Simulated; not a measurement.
# Sm2Sb2, PBE: a self-consistent calculation at fixed positions

Program: an electronic-structure code (development build), plane waves with its own PAW datasets. The cell matches entry 9008720 of the Crystallography Open Database, at 0.987 times its volume per atom.

## Input

Lengths are in Å, energies in eV and positions fractional. Keys for the starting density, mixing and convergence are left out.

```yaml
crystal:
  lattice:
    - [0.0, 3.12196593, 3.12196593]
    - [6.24393185, 0.0, 6.24393185]
    - [3.12196593, 3.12196593, 0.0]
  atoms:
    - { symbol: Sm, position: [0.0, 0.0, 0.0], spin: 5.0 }
    - { symbol: Sm, position: [0.0, 0.5, 0.0], spin: -5.0 }
    - { symbol: Sb, position: [0.5, 0.25, 0.5] }
    - { symbol: Sb, position: [0.5, 0.75, 0.5] }
kpoints:
  mp_grid: { grid: [5, 3, 5], shift: [0.0, 0.5, 0.0] }
magnetization:
  spin_polarized: true
scf:
  occupations: { method: cold, width: 0.0151 }
hamiltonian:
  pseudopotentials: { kind: paw }
  xc: pbe
basis:
  ecutwfc: 420
```

## Result

- Free energy: -29461.7227 eV per cell, -7365.4307 eV per atom (its zero depends on the PAW datasets)
- Energy extrapolated to zero smearing: -29461.7229 eV per cell
- Valence electrons: 62
- k-points at the start of the run: 24
- Spin: collinear
- Total spin moment of the cell: about 0.0 μB

Electrons near each atom are the smooth valence density's integral over a sphere (radii in Å: Sm 1.40, Sb 1.40). The spheres may overlap, only waves up to 11 Å⁻¹ are summed, and the values aren't ionic charges. The spin moments are the program's own, from other spheres that don't overlap.

| Atom | Electrons | Spin moment, μB |
|---|---|---|
| Sm 1 | 13.73 | 5.50 |
| Sm 2 | 13.73 | -5.50 |
| Sb 3 | 13.28 | 0.00 |
| Sb 4 | 13.28 | 0.00 |

Long-wave Fourier components of the smooth valence density, as its integral over the cell times exp(-iG·r), in electrons:

| h k l | d, Å | Re | Im |
|---|---|---|---|
| 1 2 1 | 3.605 | -0.20 | 0.00 |
| 0 0 1 | 3.605 | -0.21 | 0.00 |
| 1 0 0 | 3.605 | -0.21 | 0.00 |
| 0 2 0 | 3.605 | -0.20 | 0.00 |
| 0 2 1 | 3.122 | 36.4 | 0.00 |
| 1 0 1 | 3.122 | 36.4 | 0.00 |
| 1 2 0 | 3.122 | 36.4 | 0.00 |
| 2 2 1 | 2.208 | 25.2 | 0.00 |
| 1 0 -1 | 2.208 | 25.2 | 0.00 |
| 1 2 2 | 2.208 | 25.2 | 0.00 |
| 1 4 1 | 2.208 | 25.1 | 0.00 |
| 1 -2 0 | 2.208 | 25.1 | 0.00 |
| 0 2 -1 | 2.208 | 25.1 | 0.00 |
| 0 2 2 | 1.883 | -1.46 | 0.00 |

This state isn't known to be the ground state. An open f shell has many self-consistent states, and a run often ends in a higher one.
